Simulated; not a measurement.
# K2Au8Sn4, a composed functional: a self-consistent calculation at fixed positions

Program: an electronic-structure code (development build), plane waves with its own PAW datasets. The cell is strained, with displaced atoms. It was generated, and needn't be a real material.

## Input

Lengths are in Å, energies in eV and positions fractional. Keys for the starting density, mixing and convergence are left out.

```yaml
crystal:
  lattice:
    - [-4.518239, 4.45844, 4.182269]
    - [4.571911, -4.46332, 4.245611]
    - [4.573746, 4.518827, -4.187549]
  atoms:
    - { symbol: K, position: [0.495378, 0.996753, 0.478468] }
    - { symbol: K, position: [0.00488, 0.517906, 0.49501] }
    - { symbol: Au, position: [0.250152, 0.245642, 0.310828] }
    - { symbol: Au, position: [0.743843, 0.05014, 0.999387] }
    - { symbol: Au, position: [0.943902, 0.960874, 0.695362] }
    - { symbol: Au, position: [0.027131, 0.746836, 0.969992] }
    - { symbol: Au, position: [0.729976, 0.439157, 0.004199] }
    - { symbol: Au, position: [0.256963, 0.231929, 0.685805] }
    - { symbol: Au, position: [0.417274, 0.701188, 0.976403] }
    - { symbol: Au, position: [0.568572, 0.586287, 0.309117] }
    - { symbol: Sn, position: [0.598191, 0.612644, 0.700526] }
    - { symbol: Sn, position: [0.40855, 0.107614, 0.008819] }
    - { symbol: Sn, position: [0.896963, 0.886759, 0.27821] }
    - { symbol: Sn, position: [0.097488, 0.370774, 0.990769] }
kpoints:
  mp_grid: { grid: [3, 3, 3], shift: [0.5, 0.0, 0.0] }
magnetization:
  spin_polarized: false
scf:
  occupations: { method: fermi_dirac }
  lower_state_search: "off"
hamiltonian:
  pseudopotentials: { kind: paw }
  xc: { exchange: r2scan, correlation: pbesol }
basis:
  ecutwfc: 500
```

## Result

- Free energy: -132704.8668 eV per cell, -9478.9191 eV per atom (its zero depends on the PAW datasets)
- Energy extrapolated to zero smearing: -132704.8041 eV per cell
- Valence electrons: 226
- k-points at the start of the run: 14
- Spin: not polarised

Electrons near each atom are the smooth valence density's integral over a sphere (radii in Å: K 1.40, Au 1.40, Sn 1.40). The spheres may overlap, only waves up to 11 Å⁻¹ are summed, and the values aren't ionic charges.

| Atom | Electrons |
|---|---|
| K 1 | 7.84 |
| K 2 | 7.83 |
| Au 3 | 17.84 |
| Au 4 | 17.86 |
| Au 5 | 17.94 |
| Au 6 | 17.84 |
| Au 7 | 17.86 |
| Au 8 | 17.92 |
| Au 9 | 17.84 |
| Au 10 | 17.86 |
| Sn 11 | 12.18 |
| Sn 12 | 12.16 |
| Sn 13 | 12.19 |
| Sn 14 | 12.16 |

Long-wave Fourier components of the smooth valence density, as its integral over the cell times exp(-iG·r), in electrons:

| h k l | d, Å | Re | Im |
|---|---|---|---|
| 0 0 1 | 6.446 | 45.9 | 3.72 |
| 1 -1 0 | 6.367 | 53.9 | 0.09 |
| 0 1 0 | 6.237 | 0.36 | 1.03 |
| 1 0 -1 | 6.158 | -2.98 | 1.82 |
| 0 1 -1 | 6.148 | -2.59 | -2.11 |
| 1 0 0 | 6.140 | -1.51 | 1.79 |
| 1 -1 -1 | 4.572 | -33.7 | 0.62 |
| 1 -1 1 | 4.488 | -35.0 | 0.12 |
| 1 1 -1 | 4.214 | 20.4 | 0.56 |
| 0 1 1 | 3.699 | -4.25 | 16.2 |
| 1 -2 0 | 3.671 | 4.55 | 11.4 |
| 1 0 -2 | 3.667 | -5.73 | 16.2 |
| 1 0 1 | 3.656 | 3.40 | 22.7 |
| 0 1 -2 | 3.643 | 3.58 | 16.0 |

This state isn't known to be the ground state.
